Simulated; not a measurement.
# Pd4Ir2, PBE: a self-consistent calculation at fixed positions

Program: an electronic-structure code (development build), plane waves with its own PAW datasets. The cell is a known structure type with other elements put in, at an estimated volume. It was generated, and needn't be a real material.

## Input

Lengths are in Å, energies in eV and positions fractional. Keys for the starting density, mixing and convergence are left out.

```yaml
crystal:
  lattice:
    - [2.63192, 2.63192, 5.26384]
    - [5.26384, 2.63192, 2.63192]
    - [2.63192, 5.26384, 2.63192]
  atoms:
    - { symbol: Pd, position: [0.125, 0.125, 0.125], spin: 1, spin_axis: [-0.7567, 0.56841, -0.32298] }
    - { symbol: Pd, position: [0.625, 0.625, 0.625], spin: 1, spin_axis: [-0.92327, -0.3248, -0.20514] }
    - { symbol: Pd, position: [0.375, 0.375, 0.375], spin: 1, spin_axis: [-0.40787, -0.76112, 0.50432] }
    - { symbol: Pd, position: [0.875, 0.875, 0.875], spin: 1, spin_axis: [-0.6412, -0.57705, 0.50584] }
    - { symbol: Ir, position: [0.0, 0.0, 0.0], spin: 1, spin_axis: [-0.3167, -0.2889, -0.90346] }
    - { symbol: Ir, position: [0.5, 0.5, 0.5], spin: 1, spin_axis: [-0.13947, -0.31448, -0.93896] }
kpoints:
  mp_grid: { grid: [6, 6, 6], shift: [0.5, 0.5, 0.5] }
magnetization:
  noncollinear: true
  spin_orbit: false
scf:
  occupations: { method: fermi_dirac }
hamiltonian:
  pseudopotentials: { kind: paw }
  xc: pbe
basis:
  ecutwfc: 420
```

## Result

- Free energy: -51744.7214 eV per cell, -8624.1202 eV per atom (its zero depends on the PAW datasets)
- Energy extrapolated to zero smearing: -51744.6048 eV per cell
- Valence electrons: 106
- k-points at the start of the run: 56
- Spin: spinor wavefunctions, with every site's spin moment under 0.01 μB

Electrons near each atom are the smooth valence density's integral over a sphere (radii in Å: Pd 1.40, Ir 1.40). The spheres may overlap, only waves up to 11 Å⁻¹ are summed, and the values aren't ionic charges.

| Atom | Electrons |
|---|---|
| Pd 1 | 18.67 |
| Pd 2 | 18.67 |
| Pd 3 | 18.67 |
| Pd 4 | 18.67 |
| Ir 5 | 17.69 |
| Ir 6 | 17.69 |

Long-wave Fourier components of the smooth valence density, as its integral over the cell times exp(-iG·r), in electrons:

| h k l | d, Å | Re | Im |
|---|---|---|---|
| 1 1 0 | 3.039 | 20.2 | 0.00 |
| 0 1 1 | 3.039 | 20.2 | 0.00 |
| 1 0 1 | 3.039 | 20.2 | 0.00 |
| 2 2 2 | 3.039 | 20.2 | 0.00 |
| 1 2 1 | 2.632 | -24.1 | 0.00 |
| 2 1 1 | 2.632 | -24.1 | 0.00 |
| 1 1 2 | 2.632 | -24.1 | 0.00 |
| 3 3 2 | 1.861 | 36.3 | 0.00 |
| 0 1 -1 | 1.861 | 36.3 | 0.00 |
| 1 0 -1 | 1.861 | 36.3 | 0.00 |
| 1 -1 0 | 1.861 | 36.3 | 0.00 |
| 2 3 3 | 1.861 | 36.3 | 0.00 |
| 3 2 3 | 1.861 | 36.3 | 0.00 |
| 1 3 2 | 1.587 | 6.67 | 0.00 |

This state isn't known to be the ground state.
